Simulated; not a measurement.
# Zn10Ce2, r2SCAN: a self-consistent calculation at fixed positions

Program: an electronic-structure code (development build), plane waves with its own PAW datasets. The cell matches entry 2310305 of the Crystallography Open Database, at 0.997 times its volume per atom.

## Input

Lengths are in Å, energies in eV and positions fractional. Keys for the starting density, mixing and convergence are left out.

```yaml
crystal:
  lattice:
    - [2.70579783, 4.68657593, 0.0]
    - [8.1173935, -4.68657593, 0.0]
    - [0.0, 0.0, 4.26099589]
  atoms:
    - { symbol: Zn, position: [0.25, 0.25, 0.5] }
    - { symbol: Zn, position: [0.75, 0.75, 0.5] }
    - { symbol: Zn, position: [0.0, 0.5, 0.5] }
    - { symbol: Zn, position: [0.5, 0.0, 0.5] }
    - { symbol: Zn, position: [0.25, 0.75, 0.5] }
    - { symbol: Zn, position: [0.75, 0.25, 0.5] }
    - { symbol: Ce, position: [0.0, 0.0, 0.0], spin: 1.0 }
    - { symbol: Ce, position: [0.5, 0.5, 0.0], spin: 1.0 }
    - { symbol: Zn, position: [0.0, 0.3333, 0.0] }
    - { symbol: Zn, position: [0.5, 0.8333, 0.0] }
    - { symbol: Zn, position: [0.49995, 0.16665, 0.0] }
    - { symbol: Zn, position: [0.99995, 0.66665, 0.0] }
kpoints:
  mp_grid: { grid: [4, 2, 4], shift: [0.0, 0.0, 0.0] }
magnetization:
  spin_polarized: true
scf:
  occupations: { method: gaussian, width: 0.0302 }
hamiltonian:
  pseudopotentials: { kind: paw }
  xc: r2scan
basis:
  ecutwfc: 500
```

## Result

- Free energy: -46439.9086 eV per cell, -3869.9924 eV per atom (its zero depends on the PAW datasets)
- Energy extrapolated to zero smearing: -46439.9079 eV per cell
- Valence electrons: 144
- k-points at the start of the run: 18
- Spin: collinear
- Total spin moment of the cell: about 2.2 μB

Electrons near each atom are the smooth valence density's integral over a sphere (radii in Å: Zn 1.40, Ce 1.40). The spheres may overlap, only waves up to 11 Å⁻¹ are summed, and the values aren't ionic charges. The spin moments are the program's own, from other spheres that don't overlap.

| Atom | Electrons | Spin moment, μB |
|---|---|---|
| Zn 1 | 11.37 | 0.00 |
| Zn 2 | 11.37 | 0.00 |
| Zn 3 | 11.37 | 0.00 |
| Zn 4 | 11.37 | 0.00 |
| Zn 5 | 11.37 | 0.01 |
| Zn 6 | 11.37 | 0.01 |
| Ce 7 | 9.19 | 0.99 |
| Ce 8 | 9.19 | 0.99 |
| Zn 9 | 11.38 | 0.00 |
| Zn 10 | 11.38 | 0.00 |
| Zn 11 | 11.38 | 0.00 |
| Zn 12 | 11.38 | 0.00 |

Long-wave Fourier components of the smooth valence density, as its integral over the cell times exp(-iG·r), in electrons:

| h k l | d, Å | Re | Im |
|---|---|---|---|
| 0 2 0 | 4.687 | -25.2 | -0.01 |
| 1 1 0 | 4.687 | -25.2 | -0.01 |
| 1 -1 0 | 4.687 | -25.2 | 0.00 |
| 0 0 1 | 4.261 | -5.67 | 0.00 |
| 0 2 1 | 3.153 | 9.78 | -0.01 |
| 0 2 -1 | 3.153 | 9.78 | -0.01 |
| 1 1 1 | 3.153 | 9.77 | -0.01 |
| 1 1 -1 | 3.153 | 9.77 | -0.01 |
| 1 -1 1 | 3.153 | 9.78 | 0.00 |
| 1 -1 -1 | 3.153 | 9.78 | 0.00 |
| 1 3 0 | 2.706 | 23.3 | 0.02 |
| 1 -3 0 | 2.706 | 23.3 | -0.01 |
| 2 0 0 | 2.706 | 23.2 | 0.01 |
| 0 4 0 | 2.343 | 34.1 | -0.01 |

This state isn't known to be the ground state. An open f shell has many self-consistent states, and a run often ends in a higher one.
